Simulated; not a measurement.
# Zn2Sn2, a composed functional: a self-consistent calculation at fixed positions

Program: an electronic-structure code (development build), plane waves with its own PAW datasets. The cell is a known structure type with other elements put in, then strained and with its atoms displaced. It was generated, and needn't be a real material.

## Input

Lengths are in Å, energies in eV and positions fractional. Keys for the starting density, mixing and convergence are left out.

```yaml
crystal:
  lattice:
    - [4.745689, 0.058128, -0.060061]
    - [0.058128, 4.650368, 0.039563]
    - [-0.051402, 0.033859, 3.822182]
  atoms:
    - { symbol: Zn, position: [0.485043, 0.508732, 0.088856] }
    - { symbol: Sn, position: [0.017649, 0.425866, 0.468699] }
    - { symbol: Sn, position: [0.52639, 0.059659, 0.484795] }
    - { symbol: Zn, position: [0.026712, 0.007881, 0.015457] }
kpoints:
  mp_grid: { grid: [4, 4, 5], shift: [0.0, 0.0, 0.0] }
magnetization:
  spin_polarized: false
scf:
  occupations: { method: fermi_dirac }
  lower_state_search: "off"
hamiltonian:
  pseudopotentials: { kind: paw }
  xc: { exchange: r2scan, correlation: pbe }
basis:
  ecutwfc: 500
```

## Result

- Free energy: -18724.8901 eV per cell, -4681.2225 eV per atom (its zero depends on the PAW datasets)
- Energy extrapolated to zero smearing: -18724.8663 eV per cell
- Valence electrons: 52
- k-points at the start of the run: 42
- Spin: not polarised

Electrons near each atom are the smooth valence density's integral over a sphere (radii in Å: Zn 1.40, Sn 1.40). The spheres may overlap, only waves up to 11 Å⁻¹ are summed, and the values aren't ionic charges.

| Atom | Electrons |
|---|---|
| Zn 1 | 11.22 |
| Sn 2 | 12.30 |
| Sn 3 | 12.28 |
| Zn 4 | 11.18 |

Long-wave Fourier components of the smooth valence density, as its integral over the cell times exp(-iG·r), in electrons:

| h k l | d, Å | Re | Im |
|---|---|---|---|
| 1 0 0 | 4.743 | -0.01 | -2.07 |
| 0 1 0 | 4.649 | 0.40 | -8.74 |
| 0 0 1 | 3.821 | -1.82 | -8.77 |
| 1 1 0 | 3.362 | 1.64 | -0.09 |
| 1 -1 0 | 3.279 | 1.59 | 3.24 |
| 1 0 -1 | 3.015 | 1.84 | -5.39 |
| 0 1 1 | 2.978 | 0.05 | 10.8 |
| 1 0 1 | 2.938 | 0.60 | 0.33 |
| 0 1 -1 | 2.926 | 1.63 | 2.03 |
| 1 1 -1 | 2.531 | 26.2 | 0.38 |
| 1 -1 -1 | 2.527 | 25.1 | 0.78 |
| 1 1 1 | 2.517 | 25.8 | -5.50 |
| 1 -1 1 | 2.451 | 26.6 | -5.05 |
| 2 0 0 | 2.372 | 26.4 | -4.55 |

This state isn't known to be the ground state.
